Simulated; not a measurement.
# K4HgP2, a composed functional: a self-consistent calculation at fixed positions

Program: an electronic-structure code (development build), plane waves with its own PAW datasets. The cell is strained, with displaced atoms. It was generated, and needn't be a real material.

## Input

Lengths are in Å, energies in eV and positions fractional. Keys for the starting density, mixing and convergence are left out.

```yaml
crystal:
  lattice:
    - [2.81985, 4.918857, -0.110109]
    - [-2.905859, 4.968514, -0.060438]
    - [-0.050091, -3.45192, 9.200693]
  atoms:
    - { symbol: K, position: [0.398744, 0.375634, 0.163817] }
    - { symbol: K, position: [0.60437, 0.612863, 0.831994] }
    - { symbol: Hg, position: [0.012142, 0.993022, 0.999094] }
    - { symbol: P, position: [0.085469, 0.080847, 0.265313] }
    - { symbol: P, position: [0.917311, 0.900801, 0.734423] }
    - { symbol: K, position: [0.196407, 0.213121, 0.62518] }
    - { symbol: K, position: [0.800393, 0.777448, 0.374118] }
kpoints:
  mp_grid: { grid: [3, 3, 1], shift: [0, 0, 0] }
magnetization:
  spin_polarized: false
scf:
  occupations: { method: fermi_dirac }
hamiltonian:
  pseudopotentials: { kind: paw }
  xc: { preset: r2scan0, exx: 0.149 }
basis:
  ecutwfc: 500
```

## Result

The hybrid ran on the mesh above. Its free energy and density were then corrected to a 4×4×2 mesh, by adding the change that an r2SCAN run showed between the two meshes.

- Free energy: -21517.3466 eV per cell, -3073.9067 eV per atom (its zero depends on the PAW datasets)
- Valence electrons: 66
- k-points at the start of the run: 5
- Spin: not polarised

Electrons near each atom are the smooth valence density's integral over a sphere (radii in Å: K 1.40, Hg 1.40, P 1.39). The spheres may overlap, only waves up to 11 Å⁻¹ are summed, and the values aren't ionic charges.

| Atom | Electrons |
|---|---|
| K 1 | 7.83 |
| K 2 | 7.83 |
| Hg 3 | 18.72 |
| P 4 | 4.36 |
| P 5 | 4.38 |
| K 6 | 7.83 |
| K 7 | 7.83 |

Long-wave Fourier components of the smooth valence density, as its integral over the cell times exp(-iG·r), in electrons:

| h k l | d, Å | Re | Im |
|---|---|---|---|
| 0 0 1 | 9.139 | 14.6 | 0.18 |
| 0 1 0 | 4.910 | 15.5 | 0.81 |
| 1 1 -1 | 4.892 | 15.8 | -0.35 |
| 1 0 0 | 4.811 | 16.2 | -1.17 |
| 0 1 -1 | 4.694 | 11.1 | 0.56 |
| 1 0 -1 | 4.675 | 8.64 | -1.49 |
| 1 1 0 | 4.598 | 10.2 | -0.76 |
| 0 0 2 | 4.569 | 2.25 | 0.00 |
| 1 1 -2 | 4.075 | 5.93 | -0.62 |
| 0 1 1 | 4.031 | 6.39 | 0.17 |
| 1 0 1 | 3.934 | 5.63 | -0.99 |
| 1 0 -2 | 3.720 | 31.5 | -1.55 |
| 0 1 -2 | 3.695 | 32.3 | 0.60 |
| 1 1 1 | 3.609 | 31.7 | 0.29 |

This state isn't known to be the ground state.
